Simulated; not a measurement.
# N2AgMnO2C2, PBE: a self-consistent calculation at fixed positions

Program: an electronic-structure code (development build), plane waves with its own PAW datasets. The cell is a crystal's, with a point defect. It was generated, and needn't be a real material.

## Input

Lengths are in Å, energies in eV and positions fractional. Keys for the starting density, mixing and convergence are left out.

```yaml
crystal:
  lattice:
    - [5.172311, 0.00456, -0.02176]
    - [0.005309, 6.207416, -0.049169]
    - [-0.013582, -0.026359, 3.24583]
  atoms:
    - { symbol: "N", position: [0.787372, 0.248716, 0.228323] }
    - { symbol: "N", position: [0.219656, 0.749269, 0.787008] }
    - { symbol: Ag, position: [0.998625, 0.99782, 0.996614] }
    - { symbol: Mn, position: [0.99744, 0.49669, 0.005167] }
    - { symbol: O, position: [0.379785, 0.254573, 0.438985] }
    - { symbol: O, position: [0.618741, 0.758596, 0.551187] }
    - { symbol: C, position: [0.583774, 0.24802, 0.34344] }
    - { symbol: C, position: [0.421535, 0.747253, 0.667895] }
kpoints:
  mp_grid: { grid: [4, 3, 6], shift: [0.5, 0.5, 0.5] }
magnetization:
  spin_polarized: false
scf:
  occupations: { method: fermi_dirac }
  lower_state_search: "off"
hamiltonian:
  pseudopotentials: { kind: paw }
  xc: pbe
total_charge: -2
basis:
  ecutwfc: 420
```

## Result

- Free energy: -13867.2201 eV per cell, -1733.4025 eV per atom (its zero depends on the PAW datasets)
- Energy extrapolated to zero smearing: -13867.0838 eV per cell
- Valence electrons: 66
- k-points at the start of the run: 36
- Spin: not polarised

Electrons near each atom are the smooth valence density's integral over a sphere (radii in Å: N 1.02, Ag 1.40, Mn 1.40, O 0.95, C 1.06). The spheres may overlap, only waves up to 11 Å⁻¹ are summed, and the values aren't ionic charges.

| Atom | Electrons |
|---|---|
| N 1 | 5.73 |
| N 2 | 5.74 |
| Ag 3 | 18.43 |
| Mn 4 | 14.59 |
| O 5 | 6.23 |
| O 6 | 6.25 |
| C 7 | 6.54 |
| C 8 | 6.60 |

Long-wave Fourier components of the smooth valence density, as its integral over the cell times exp(-iG·r), in electrons:

| h k l | d, Å | Re | Im |
|---|---|---|---|
| 0 1 0 | 6.207 | 3.45 | -0.06 |
| 1 0 0 | 5.172 | 18.1 | 0.37 |
| 1 1 0 | 3.977 | 6.36 | 0.00 |
| 1 -1 0 | 3.970 | -0.99 | 0.60 |
| 0 0 1 | 3.245 | 14.5 | -0.31 |
| 0 2 0 | 3.103 | 3.09 | 1.32 |
| 0 1 -1 | 2.895 | 15.0 | -0.31 |
| 0 1 1 | 2.857 | -11.0 | 0.91 |
| 1 0 -1 | 2.760 | 23.6 | -0.03 |
| 1 0 1 | 2.739 | 35.2 | -0.30 |
| 1 2 0 | 2.663 | 29.1 | 0.58 |
| 1 -2 0 | 2.659 | 29.4 | -0.02 |
| 2 0 0 | 2.586 | 17.5 | 0.69 |
| 1 1 -1 | 2.535 | 3.37 | -0.92 |

This state isn't known to be the ground state.
